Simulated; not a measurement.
# Cu7C7, PBE: a self-consistent calculation at fixed positions

Program: an electronic-structure code (development build), plane waves with its own PAW datasets. The cell is a slab in vacuum. It was generated, and needn't be a real material.

## Input

Lengths are in Å, energies in eV and positions fractional. Keys for the starting density, mixing and convergence are left out.

```yaml
crystal:
  lattice:
    - [3.044447, 0.0, 0.0]
    - [1.51608, -2.669342, 0.0]
    - [0.0, 0.0, 25.596855]
  atoms:
    - { symbol: Cu, position: [0.74538, 0.726893, 0.069906] }
    - { symbol: Cu, position: [0.391323, 0.406427, 0.171383] }
    - { symbol: Cu, position: [0.988173, 0.038405, 0.259659] }
    - { symbol: Cu, position: [0.680437, 0.666274, 0.353994] }
    - { symbol: Cu, position: [0.286639, 0.222338, 0.457289] }
    - { symbol: Cu, position: [0.926676, 0.995872, 0.548972] }
    - { symbol: Cu, position: [0.569673, 0.633602, 0.653669] }
    - { symbol: C, position: [0.347999, 0.442839, 0.021388] }
    - { symbol: C, position: [0.085921, 0.044751, 0.121323] }
    - { symbol: C, position: [0.690954, 0.723595, 0.217628] }
    - { symbol: C, position: [0.318969, 0.324526, 0.311947] }
    - { symbol: C, position: [0.951389, 0.051428, 0.402237] }
    - { symbol: C, position: [0.623527, 0.609941, 0.503275] }
    - { symbol: C, position: [0.239116, 0.246733, 0.603208] }
kpoints:
  mp_grid: { grid: [7, 7, 1], shift: [0.0, 0.0, 0.0] }
magnetization:
  spin_polarized: false
scf:
  occupations: { method: fermi_dirac }
  lower_state_search: "off"
hamiltonian:
  pseudopotentials: { kind: paw }
  xc: pbe
basis:
  ecutwfc: 420
```

## Result

- Free energy: -48106.3414 eV per cell, -3436.1672 eV per atom (its zero depends on the PAW datasets)
- Energy extrapolated to zero smearing: -48106.1936 eV per cell
- Valence electrons: 161
- k-points at the start of the run: 25
- Spin: not polarised

Electrons near each atom are the smooth valence density's integral over a sphere (radii in Å: Cu 1.40, C 1.06). The spheres may overlap, only waves up to 11 Å⁻¹ are summed, and the values aren't ionic charges.

| Atom | Electrons |
|---|---|
| Cu 1 | 18.83 |
| Cu 2 | 18.97 |
| Cu 3 | 19.07 |
| Cu 4 | 19.12 |
| Cu 5 | 18.98 |
| Cu 6 | 18.91 |
| Cu 7 | 18.40 |
| C 8 | 3.15 |
| C 9 | 3.44 |
| C 10 | 3.61 |
| C 11 | 3.54 |
| C 12 | 3.46 |
| C 13 | 3.56 |
| C 14 | 3.41 |

Long-wave Fourier components of the smooth valence density, as its integral over the cell times exp(-iG·r), in electrons:

| h k l | d, Å | Re | Im |
|---|---|---|---|
| 0 0 1 | 25.597 | -37.8 | -52.9 |
| 0 0 2 | 12.798 | 6.79 | -32.3 |
| 0 0 3 | 8.532 | 1.54 | 1.24 |
| 0 0 4 | 6.399 | -7.61 | -6.70 |
| 0 0 5 | 5.119 | -5.67 | -17.1 |
| 0 0 6 | 4.266 | 8.45 | -7.74 |
| 0 0 7 | 3.657 | -20.0 | -0.34 |
| 0 0 8 | 3.200 | -16.3 | -10.9 |
| 0 0 9 | 2.844 | 8.86 | -5.33 |
| 0 1 0 | 2.669 | -0.73 | 9.21 |
| 0 1 1 | 2.655 | -20.2 | 7.39 |
| 0 1 -1 | 2.655 | -7.79 | 11.2 |
| 1 0 0 | 2.647 | -6.71 | 14.5 |
| 1 1 0 | 2.642 | -2.24 | -10.0 |

This state isn't known to be the ground state.
